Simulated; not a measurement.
# Ge2Zr2Pt2, a composed functional: a self-consistent calculation at fixed positions

Program: an electronic-structure code (development build), plane waves with its own PAW datasets. The cell is a known structure type with other elements put in, at an estimated volume. It was generated, and needn't be a real material.

## Input

Lengths are in Å, energies in eV and positions fractional. Keys for the starting density, mixing and convergence are left out.

```yaml
crystal:
  lattice:
    - [3.533229, 0.0, 0.0]
    - [0.0, 3.533229, 0.0]
    - [0.0, 0.0, 7.829871]
  atoms:
    - { symbol: Ge, position: [0.0, 0.0, 0.0] }
    - { symbol: Ge, position: [0.5, 0.5, 0.0] }
    - { symbol: Zr, position: [0.0, 0.5, 0.277] }
    - { symbol: Zr, position: [0.5, 0.0, 0.723] }
    - { symbol: Pt, position: [0.0, 0.5, 0.622] }
    - { symbol: Pt, position: [0.5, 0.0, 0.378] }
kpoints:
  mp_grid: { grid: [3, 3, 2], shift: [0, 0, 0] }
magnetization:
  spin_polarized: false
scf:
  occupations: { method: fermi_dirac, width: 0.0202 }
hamiltonian:
  pseudopotentials: { kind: paw }
  xc:
    exchange: pbe
    correlation: pbe
    exx: { coeff: 0.131, omega: 0.178 }
basis:
  ecutwfc: 420
```

## Result

The hybrid ran on the mesh above. Its free energy and density were then corrected to a 5×5×3 mesh, by adding the change that a PBE run showed between the two meshes.

- Free energy: -42011.3504 eV per cell, -7001.8917 eV per atom (its zero depends on the PAW datasets)
- Valence electrons: 88
- k-points at the start of the run: 6
- Spin: not polarised

Electrons near each atom are the smooth valence density's integral over a sphere (radii in Å: Ge 1.40, Zr 1.40, Pt 1.40). The spheres may overlap, only waves up to 11 Å⁻¹ are summed, and the values aren't ionic charges.

| Atom | Electrons |
|---|---|
| Ge 1 | 13.39 |
| Ge 2 | 13.39 |
| Zr 3 | 10.36 |
| Zr 4 | 10.36 |
| Pt 5 | 17.29 |
| Pt 6 | 17.29 |

Long-wave Fourier components of the smooth valence density, as the integral over the cell of the density times exp(-iG·r), in electrons:

| h k l | d, Å | Re | Im |
|---|---|---|---|
| 0 0 1 | 7.830 | -1.33 | 0.00 |
| 0 0 2 | 3.915 | 8.49 | 0.00 |
| 0 1 1 | 3.220 | 0.00 | -3.47 |
| 0 1 -1 | 3.220 | 0.00 | 3.47 |
| 1 0 1 | 3.220 | 0.00 | 3.47 |
| 1 0 -1 | 3.220 | 0.00 | -3.47 |
| 0 1 2 | 2.623 | 0.00 | 15.6 |
| 0 1 -2 | 2.623 | 0.00 | -15.6 |
| 1 0 2 | 2.623 | 0.00 | -15.6 |
| 1 0 -2 | 2.623 | 0.00 | 15.6 |
| 0 0 3 | 2.610 | 35.0 | 0.00 |
| 1 1 0 | 2.498 | -9.80 | 0.00 |
| 1 -1 0 | 2.498 | -9.80 | 0.00 |
| 1 1 1 | 2.380 | 30.1 | 0.00 |

This state isn't known to be the ground state.
